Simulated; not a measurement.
# AuMg, r2SCAN: a self-consistent calculation at fixed positions

Program: an electronic-structure code (development build), plane waves with its own PAW datasets. The cell is a crystal's, with a point defect. It was generated, and needn't be a real material.

## Input

Lengths are in Å, energies in eV and positions fractional. Keys for the starting density, mixing and convergence are left out.

```yaml
crystal:
  lattice:
    - [3.047242, -0.022849, 0.011791]
    - [-0.022849, 3.100422, 0.005926]
    - [0.011791, 0.005926, 3.076061]
  atoms:
    - { symbol: Au, position: [0.947663, 0.004837, 0.023779] }
    - { symbol: Mg, position: [0.502774, 0.501547, 0.45782] }
kpoints:
  mp_grid: { grid: [6, 6, 6], shift: [0.0, 0.0, 0.5] }
magnetization:
  spin_polarized: false
scf:
  occupations: { method: cold, width: 0.1335 }
  lower_state_search: "off"
hamiltonian:
  pseudopotentials: { kind: paw }
  xc: r2scan
basis:
  ecutwfc: 500
```

## Result

- Free energy: -15090.4501 eV per cell, -7545.2251 eV per atom (its zero depends on the PAW datasets)
- Energy extrapolated to zero smearing: -15090.4509 eV per cell
- Valence electrons: 29
- k-points at the start of the run: 108
- Spin: not polarised

Electrons near each atom are the smooth valence density's integral over a sphere (radii in Å: Au 1.40, Mg 1.40). The spheres may overlap, only waves up to 11 Å⁻¹ are summed, and the values aren't ionic charges.

| Atom | Electrons |
|---|---|
| Au 1 | 18.18 |
| Mg 2 | 9.59 |

Long-wave Fourier components of the smooth valence density, as its integral over the cell times exp(-iG·r), in electrons:

| h k l | d, Å | Re | Im |
|---|---|---|---|
| 0 1 0 | 3.100 | 4.85 | -0.30 |
| 0 0 1 | 3.076 | 4.90 | -3.72 |
| 1 0 0 | 3.047 | 4.09 | 4.01 |
| 1 -1 0 | 2.189 | 13.6 | 2.80 |
| 0 1 1 | 2.188 | 13.8 | 0.08 |
| 0 1 -1 | 2.179 | 13.8 | -0.68 |
| 1 0 1 | 2.173 | 13.7 | 2.90 |
| 1 1 0 | 2.157 | 13.6 | 2.17 |
| 1 0 -1 | 2.156 | 12.8 | 1.97 |
| 1 -1 1 | 1.786 | 0.39 | -0.18 |
| 1 -1 -1 | 1.781 | -0.21 | 4.18 |
| 1 1 1 | 1.773 | 0.37 | -0.42 |
| 1 1 -1 | 1.759 | -0.10 | 3.89 |
| 0 2 0 | 1.550 | 8.83 | -0.34 |

This state isn't known to be the ground state.
